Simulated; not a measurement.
# Tl2Se4Al2, PBE: a self-consistent calculation at fixed positions

Program: an electronic-structure code (development build), plane waves with its own PAW datasets. The cell is strained, with displaced atoms. It was generated, and needn't be a real material.

## Input

Lengths are in Å, energies in eV and positions fractional. Keys for the starting density, mixing and convergence are left out.

```yaml
crystal:
  lattice:
    - [0.066981, -0.048713, 6.199312]
    - [4.015756, -4.072312, 3.17402]
    - [3.881133, 4.004669, -3.087914]
  atoms:
    - { symbol: Tl, position: [0.2474, 0.993904, 0.994569] }
    - { symbol: Tl, position: [0.749743, 0.993533, 0.984724] }
    - { symbol: Se, position: [0.668063, 0.49343, 0.822587] }
    - { symbol: Se, position: [0.18433, 0.17547, 0.507067] }
    - { symbol: Se, position: [0.335734, 0.502899, 0.173501] }
    - { symbol: Se, position: [0.831362, 0.819858, 0.514131] }
    - { symbol: Al, position: [0.755363, 0.497626, 0.509572] }
    - { symbol: Al, position: [0.25103, 0.494157, 0.502148] }
kpoints:
  mp_grid: { grid: [4, 3, 3], shift: [0.5, 0.5, 0.5] }
magnetization:
  spin_polarized: false
scf:
  occupations: { method: fermi_dirac }
  lower_state_search: "off"
hamiltonian:
  pseudopotentials: { kind: paw }
  xc: pbe
basis:
  ecutwfc: 420
```

## Result

- Free energy: -45845.2007 eV per cell, -5730.6501 eV per atom (its zero depends on the PAW datasets)
- Energy extrapolated to zero smearing: -45845.2001 eV per cell
- Valence electrons: 96
- k-points at the start of the run: 18
- Spin: not polarised

Electrons near each atom are the smooth valence density's integral over a sphere (radii in Å: Tl 1.40, Se 1.40, Al 1.40). The spheres may overlap, only waves up to 11 Å⁻¹ are summed, and the values aren't ionic charges.

| Atom | Electrons |
|---|---|
| Tl 1 | 11.18 |
| Tl 2 | 11.20 |
| Se 3 | 15.16 |
| Se 4 | 15.14 |
| Se 5 | 15.10 |
| Se 6 | 15.13 |
| Al 7 | 2.35 |
| Al 8 | 2.34 |

Long-wave Fourier components of the smooth valence density, as its integral over the cell times exp(-iG·r), in electrons:

| h k l | d, Å | Re | Im |
|---|---|---|---|
| 0 1 0 | 5.676 | 1.51 | 0.59 |
| 0 0 1 | 5.582 | 1.91 | 3.51 |
| 1 1 -1 | 4.942 | 3.67 | 0.74 |
| 1 1 0 | 4.927 | -2.16 | 0.59 |
| 1 0 0 | 4.869 | -1.39 | -0.45 |
| 1 0 -1 | 4.825 | 4.01 | -0.61 |
| 0 1 -1 | 4.013 | -2.82 | -1.15 |
| 0 1 1 | 3.947 | -2.70 | 2.11 |
| 1 2 -1 | 3.147 | 33.6 | 1.03 |
| 1 2 0 | 3.127 | -34.3 | 0.33 |
| 2 1 -1 | 3.099 | 28.9 | -0.85 |
| 1 1 -2 | 3.088 | -35.5 | -0.94 |
| 1 -1 0 | 3.083 | 33.0 | -1.69 |
| 1 0 1 | 3.078 | -32.8 | 1.18 |

This state isn't known to be the ground state.
